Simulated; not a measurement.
# TiPbO3, r2SCAN: a self-consistent calculation at fixed positions

Program: an electronic-structure code (development build), plane waves with its own PAW datasets. The cell is strained, with displaced atoms. It was generated, and needn't be a real material.

## Input

Lengths are in Å, energies in eV and positions fractional. Keys for the starting density, mixing and convergence are left out.

```yaml
crystal:
  lattice:
    - [3.734617, 0.078984, -0.052565]
    - [0.078984, 3.986005, -0.025435]
    - [-0.055944, -0.027069, 4.258645]
  atoms:
    - { symbol: Ti, position: [0.99483, 0.002868, 0.034234] }
    - { symbol: Pb, position: [0.506005, 0.500878, 0.505808] }
    - { symbol: O, position: [0.999219, 0.005402, 0.607152] }
    - { symbol: O, position: [0.500326, 0.002903, 0.115937] }
    - { symbol: O, position: [0.994474, 0.497507, 0.108559] }
kpoints:
  mp_grid: { grid: [5, 5, 4], shift: [0.5, 0.5, 0.0] }
magnetization:
  spin_polarized: true
scf:
  occupations: { method: fermi_dirac }
hamiltonian:
  pseudopotentials: { kind: paw }
  xc: r2scan
basis:
  ecutwfc: 500
```

## Result

- Free energy: -16135.7357 eV per cell, -3227.1471 eV per atom (its zero depends on the PAW datasets)
- Energy extrapolated to zero smearing: -16135.7357 eV per cell
- Valence electrons: 44
- k-points at the start of the run: 51
- Spin: collinear, with every site's spin moment under 0.01 μB

Electrons near each atom are the smooth valence density's integral over a sphere (radii in Å: Ti 1.40, Pb 1.40, O 0.95). The spheres may overlap, only waves up to 11 Å⁻¹ are summed, and the values aren't ionic charges.

| Atom | Electrons |
|---|---|
| Ti 1 | 11.98 |
| Pb 2 | 11.81 |
| O 3 | 5.70 |
| O 4 | 5.79 |
| O 5 | 5.72 |

Long-wave Fourier components of the smooth valence density, as the integral over the cell of the density times exp(-iG·r), in electrons:

| h k l | d, Å | Re | Im |
|---|---|---|---|
| 0 0 1 | 4.257 | 2.81 | -5.03 |
| 0 1 0 | 3.983 | 4.33 | -0.46 |
| 1 0 0 | 3.731 | 4.31 | 0.82 |
| 0 1 -1 | 2.926 | 10.5 | -1.02 |
| 0 1 1 | 2.892 | 10.3 | 0.68 |
| 1 0 -1 | 2.844 | 10.3 | -1.10 |
| 1 1 0 | 2.780 | 9.26 | -0.46 |
| 1 0 1 | 2.769 | 10.3 | 1.20 |
| 1 -1 0 | 2.670 | 8.86 | 0.14 |
| 1 1 -1 | 2.358 | -8.57 | -5.87 |
| 1 1 1 | 2.298 | -8.22 | 6.32 |
| 1 -1 -1 | 2.273 | -8.02 | -5.70 |
| 1 -1 1 | 2.250 | -8.10 | 6.11 |
| 0 0 2 | 2.129 | 11.2 | -12.3 |

This state isn't known to be the ground state.
